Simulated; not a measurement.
# K2NaF6Mo, r2SCAN: a self-consistent calculation at fixed positions

Program: an electronic-structure code (development build), plane waves with its own PAW datasets. The cell is a slab in vacuum. It was generated, and needn't be a real material.

## Input

Lengths are in Å, energies in eV and positions fractional. Keys for the starting density, mixing and convergence are left out.

```yaml
crystal:
  lattice:
    - [6.124039, 0.0, 0.0]
    - [3.026721, -5.283349, 0.0]
    - [0.0, 0.0, 13.765762]
  atoms:
    - { symbol: K, position: [0.305707, 0.273197, 0.042187] }
    - { symbol: K, position: [0.963034, 0.952593, 0.234129] }
    - { symbol: Na, position: [0.634645, 0.615712, 0.140062] }
    - { symbol: F, position: [0.437264, 0.473392, 0.230044] }
    - { symbol: F, position: [0.279516, 0.785467, 0.039549] }
    - { symbol: F, position: [0.793174, 0.812169, 0.047084] }
    - { symbol: F, position: [0.995593, 0.432041, 0.24074] }
    - { symbol: F, position: [0.795817, 0.286557, 0.042479] }
    - { symbol: F, position: [0.462365, 0.96169, 0.23731] }
    - { symbol: Mo, position: [0.282101, 0.27272, 0.323537] }
kpoints:
  mp_grid: { grid: [4, 4, 1], shift: [0.0, 0.0, 0.0] }
magnetization:
  spin_polarized: false
scf:
  occupations: { method: cold, width: 0.1164 }
  lower_state_search: "off"
hamiltonian:
  pseudopotentials: { kind: paw }
  xc: r2scan
basis:
  ecutwfc: 500
```

## Result

- Free energy: -14397.8975 eV per cell, -1439.7898 eV per atom (its zero depends on the PAW datasets)
- Energy extrapolated to zero smearing: -14397.9060 eV per cell
- Valence electrons: 83
- k-points at the start of the run: 10
- Spin: not polarised

Electrons near each atom are the smooth valence density's integral over a sphere (radii in Å: K 1.40, Na 1.40, F 0.96, Mo 1.40). The spheres may overlap, only waves up to 11 Å⁻¹ are summed, and the values aren't ionic charges.

| Atom | Electrons |
|---|---|
| K 1 | 7.77 |
| K 2 | 7.78 |
| Na 3 | 8.47 |
| F 4 | 6.66 |
| F 5 | 6.56 |
| F 6 | 6.58 |
| F 7 | 6.73 |
| F 8 | 6.58 |
| F 9 | 6.69 |
| Mo 10 | 12.51 |

Long-wave Fourier components of the smooth valence density, as the integral over the cell of the density times exp(-iG·r), in electrons:

| h k l | d, Å | Re | Im |
|---|---|---|---|
| 0 0 1 | 13.766 | 31.3 | -55.8 |
| 0 0 2 | 6.883 | -12.0 | -18.2 |
| 1 0 0 | 5.314 | -6.48 | -7.55 |
| 0 1 0 | 5.283 | -5.48 | -6.65 |
| 1 1 0 | 5.283 | -9.88 | -1.60 |
| 1 0 1 | 4.957 | -9.55 | 12.9 |
| 1 0 -1 | 4.957 | 4.53 | 2.79 |
| 0 1 1 | 4.933 | -7.37 | 12.4 |
| 0 1 -1 | 4.933 | 4.46 | 2.47 |
| 1 1 1 | 4.932 | 4.51 | 4.62 |
| 1 1 -1 | 4.932 | 6.79 | -14.0 |
| 0 0 3 | 4.589 | 14.6 | 4.38 |
| 1 0 2 | 4.206 | 14.9 | 10.2 |
| 1 0 -2 | 4.206 | -11.4 | 3.14 |

This state isn't known to be the ground state.
